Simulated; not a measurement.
# Zr2Te2, revPBE: a self-consistent calculation at fixed positions

Program: an electronic-structure code (development build), plane waves with its own PAW datasets. The cell matches entry 1540040 of the Crystallography Open Database, at 0.974 times its volume per atom.

## Input

Lengths are in Å, energies in eV and positions fractional. Keys for the starting density, mixing and convergence are left out.

```yaml
crystal:
  lattice:
    - [3.91836588, 0.0, 0.0]
    - [-1.95918294, 3.39340596, 0.0]
    - [0.0, 0.0, 6.58876246]
  atoms:
    - { symbol: Zr, position: [0.3333, 0.6667, 0.25] }
    - { symbol: Zr, position: [0.6666, 0.3333, 0.75] }
    - { symbol: Te, position: [0.0, 0.0, 0.0] }
    - { symbol: Te, position: [0.0, 0.0, 0.5] }
kpoints:
  mp_grid: { grid: [5, 5, 3], shift: [0.0, 0.0, 0.5] }
magnetization:
  spin_polarized: false
scf:
  occupations: { method: fermi_dirac }
  lower_state_search: "off"
hamiltonian:
  pseudopotentials: { kind: paw }
  xc: revpbe
basis:
  ecutwfc: 420
```

## Result

- Free energy: -22350.9423 eV per cell, -5587.7356 eV per atom (its zero depends on the PAW datasets)
- Energy extrapolated to zero smearing: -22350.8948 eV per cell
- Valence electrons: 56
- k-points at the start of the run: 18
- Spin: not polarised

Electrons near each atom are the smooth valence density's integral over a sphere (radii in Å: Zr 1.40, Te 1.40). The spheres may overlap, only waves up to 11 Å⁻¹ are summed, and the values aren't ionic charges.

| Atom | Electrons |
|---|---|
| Zr 1 | 10.27 |
| Zr 2 | 10.27 |
| Te 3 | 14.52 |
| Te 4 | 14.52 |

Long-wave Fourier components of the smooth valence density, as the integral over the cell of the density times exp(-iG·r), in electrons:

| h k l | d, Å | Re | Im |
|---|---|---|---|
| 0 1 0 | 3.393 | 14.0 | 0.00 |
| 1 0 0 | 3.393 | 14.0 | 0.00 |
| 1 -1 0 | 3.393 | 14.0 | 0.00 |
| 0 0 2 | 3.294 | 7.04 | 0.00 |
| 0 1 1 | 3.017 | 10.3 | 0.00 |
| 0 1 -1 | 3.017 | -10.3 | 0.00 |
| 1 0 1 | 3.017 | -10.3 | 0.00 |
| 1 0 -1 | 3.017 | 10.3 | 0.00 |
| 1 -1 1 | 3.017 | 10.3 | 0.00 |
| 1 -1 -1 | 3.017 | -10.3 | 0.00 |
| 0 1 2 | 2.364 | 19.0 | 0.00 |
| 0 1 -2 | 2.364 | 19.0 | 0.00 |
| 1 0 2 | 2.364 | 19.0 | 0.00 |
| 1 0 -2 | 2.364 | 19.0 | 0.00 |

This state isn't known to be the ground state.
